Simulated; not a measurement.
# Sb4Ca8, PBE: a self-consistent calculation at fixed positions

Program: an electronic-structure code (development build), plane waves with its own PAW datasets. The cell is strained, with displaced atoms. It was generated, and needn't be a real material.

## Input

Lengths are in Å, energies in eV and positions fractional. Keys for the starting density, mixing and convergence are left out.

```yaml
crystal:
  lattice:
    - [0.057812, 9.44373, 0.011034]
    - [4.74738, 0.028906, 0.035478]
    - [2.32615, 2.365745, -8.445213]
  atoms:
    - { symbol: Sb, position: [0.117977, 0.177778, 0.706655] }
    - { symbol: Sb, position: [0.572857, 0.181903, 0.720846] }
    - { symbol: Ca, position: [0.27879, 0.637045, 0.747621] }
    - { symbol: Ca, position: [0.790086, 0.673187, 0.650657] }
    - { symbol: Ca, position: [0.202879, 0.356114, 0.352359] }
    - { symbol: Ca, position: [0.624869, 0.306562, 0.37467] }
    - { symbol: Ca, position: [0.241936, 0.058395, 0.026801] }
    - { symbol: Ca, position: [0.764062, 0.025904, 0.970399] }
    - { symbol: Ca, position: [0.973141, 0.433943, 0.053352] }
    - { symbol: Ca, position: [0.481988, 0.484901, 0.018883] }
    - { symbol: Sb, position: [0.450797, 0.877639, 0.277874] }
    - { symbol: Sb, position: [0.875369, 0.924538, 0.29956] }
kpoints:
  mp_grid: { grid: [2, 4, 2], shift: [0.5, 0.5, 0.0] }
magnetization:
  spin_polarized: false
scf:
  occupations: { method: cold, width: 0.0634 }
  lower_state_search: "off"
hamiltonian:
  pseudopotentials: { kind: paw }
  xc: pbe
basis:
  ecutwfc: 420
```

## Result

- Free energy: -40480.3209 eV per cell, -3373.3601 eV per atom (its zero depends on the PAW datasets)
- Energy extrapolated to zero smearing: -40480.3209 eV per cell
- Valence electrons: 140
- k-points at the start of the run: 8
- Spin: not polarised

Electrons near each atom are the smooth valence density's integral over a sphere (radii in Å: Sb 1.40, Ca 1.40). The spheres may overlap, only waves up to 11 Å⁻¹ are summed, and the values aren't ionic charges.

| Atom | Electrons |
|---|---|
| Sb 1 | 13.24 |
| Sb 2 | 13.25 |
| Ca 3 | 8.52 |
| Ca 4 | 8.43 |
| Ca 5 | 8.39 |
| Ca 6 | 8.48 |
| Ca 7 | 8.49 |
| Ca 8 | 8.44 |
| Ca 9 | 8.52 |
| Ca 10 | 8.49 |
| Sb 11 | 13.22 |
| Sb 12 | 13.24 |

Long-wave Fourier components of the smooth valence density, as its integral over the cell times exp(-iG·r), in electrons:

| h k l | d, Å | Re | Im |
|---|---|---|---|
| 1 0 0 | 9.101 | -7.65 | 0.45 |
| 0 0 1 | 8.465 | 5.23 | -1.02 |
| 1 0 1 | 7.235 | 5.84 | -2.61 |
| 1 0 -1 | 5.509 | -3.45 | -6.19 |
| 0 1 0 | 4.588 | 13.5 | -15.9 |
| 0 1 1 | 4.553 | 11.8 | -8.46 |
| 2 0 0 | 4.551 | -2.34 | -3.20 |
| 2 0 1 | 4.545 | 28.4 | -1.89 |
| 1 0 2 | 4.301 | 3.31 | -1.62 |
| 0 0 2 | 4.232 | -25.6 | 1.59 |
| 1 1 1 | 4.221 | 2.99 | -3.38 |
| 1 -1 0 | 4.194 | 6.78 | 7.97 |
| 1 1 0 | 4.006 | -4.87 | 6.20 |
| 1 -1 -1 | 3.938 | -10.8 | 3.41 |

This state isn't known to be the ground state.
